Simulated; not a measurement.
# Ga2Au4Se4, r2SCAN: a self-consistent calculation at fixed positions

Program: an electronic-structure code (development build), plane waves with its own PAW datasets. The cell is a known structure type with other elements put in, at an estimated volume. It was generated, and needn't be a real material.

## Input

Lengths are in Å, energies in eV and positions fractional. Keys for the starting density, mixing and convergence are left out.

```yaml
crystal:
  lattice:
    - [0.0, 6.103701, 0.0]
    - [6.103701, 0.0, 0.0]
    - [3.05185, 3.05185, -6.107407]
  atoms:
    - { symbol: Ga, position: [0.375, 0.625, 0.75] }
    - { symbol: Ga, position: [0.625, 0.375, 0.25] }
    - { symbol: Au, position: [0.0, 0.5, 0.5] }
    - { symbol: Au, position: [0.5, 0.0, 0.0] }
    - { symbol: Au, position: [0.0, 0.0, 0.5] }
    - { symbol: Au, position: [0.0, 0.0, 0.0] }
    - { symbol: Se, position: [0.1303, 0.3803, 0.2394] }
    - { symbol: Se, position: [0.3803, 0.1303, 0.7394] }
    - { symbol: Se, position: [0.8697, 0.6197, 0.7606] }
    - { symbol: Se, position: [0.6197, 0.8697, 0.2606] }
kpoints:
  mp_grid: { grid: [4, 4, 3], shift: [0.0, 0.0, 0.0] }
magnetization:
  spin_polarized: false
scf:
  occupations: { method: fermi_dirac }
  lower_state_search: "off"
hamiltonian:
  pseudopotentials: { kind: paw }
  xc: r2scan
basis:
  ecutwfc: 500
```

## Result

- Free energy: -82144.1725 eV per cell, -8214.4173 eV per atom (its zero depends on the PAW datasets)
- Energy extrapolated to zero smearing: -82144.1182 eV per cell
- Valence electrons: 166
- k-points at the start of the run: 17
- Spin: not polarised

Electrons near each atom are the smooth valence density's integral over a sphere (radii in Å: Ga 1.40, Au 1.40, Se 1.40). The spheres may overlap, only waves up to 11 Å⁻¹ are summed, and the values aren't ionic charges.

| Atom | Electrons |
|---|---|
| Ga 1 | 11.48 |
| Ga 2 | 11.48 |
| Au 3 | 18.30 |
| Au 4 | 18.30 |
| Au 5 | 18.30 |
| Au 6 | 18.30 |
| Se 7 | 15.57 |
| Se 8 | 15.57 |
| Se 9 | 15.57 |
| Se 10 | 15.57 |

Long-wave Fourier components of the smooth valence density, as its integral over the cell times exp(-iG·r), in electrons:

| h k l | d, Å | Re | Im |
|---|---|---|---|
| 0 1 1 | 5.460 | 15.2 | 0.00 |
| 1 0 1 | 5.460 | -15.2 | 0.00 |
| 0 1 0 | 5.460 | 15.2 | 0.00 |
| 1 0 0 | 5.460 | 15.2 | 0.00 |
| 1 1 0 | 3.525 | -28.0 | 0.00 |
| 1 1 2 | 3.525 | 28.0 | 0.00 |
| 1 -1 1 | 3.525 | 28.1 | 0.00 |
| 1 -1 -1 | 3.525 | -28.1 | 0.00 |
| 0 1 -1 | 3.387 | 35.9 | 0.00 |
| 1 0 -1 | 3.387 | -35.9 | 0.00 |
| 0 1 2 | 3.387 | 35.9 | 0.00 |
| 1 0 2 | 3.387 | 35.9 | 0.00 |
| 0 0 2 | 3.054 | -14.2 | 0.00 |
| 0 2 1 | 3.052 | 62.0 | 0.00 |

This state isn't known to be the ground state.
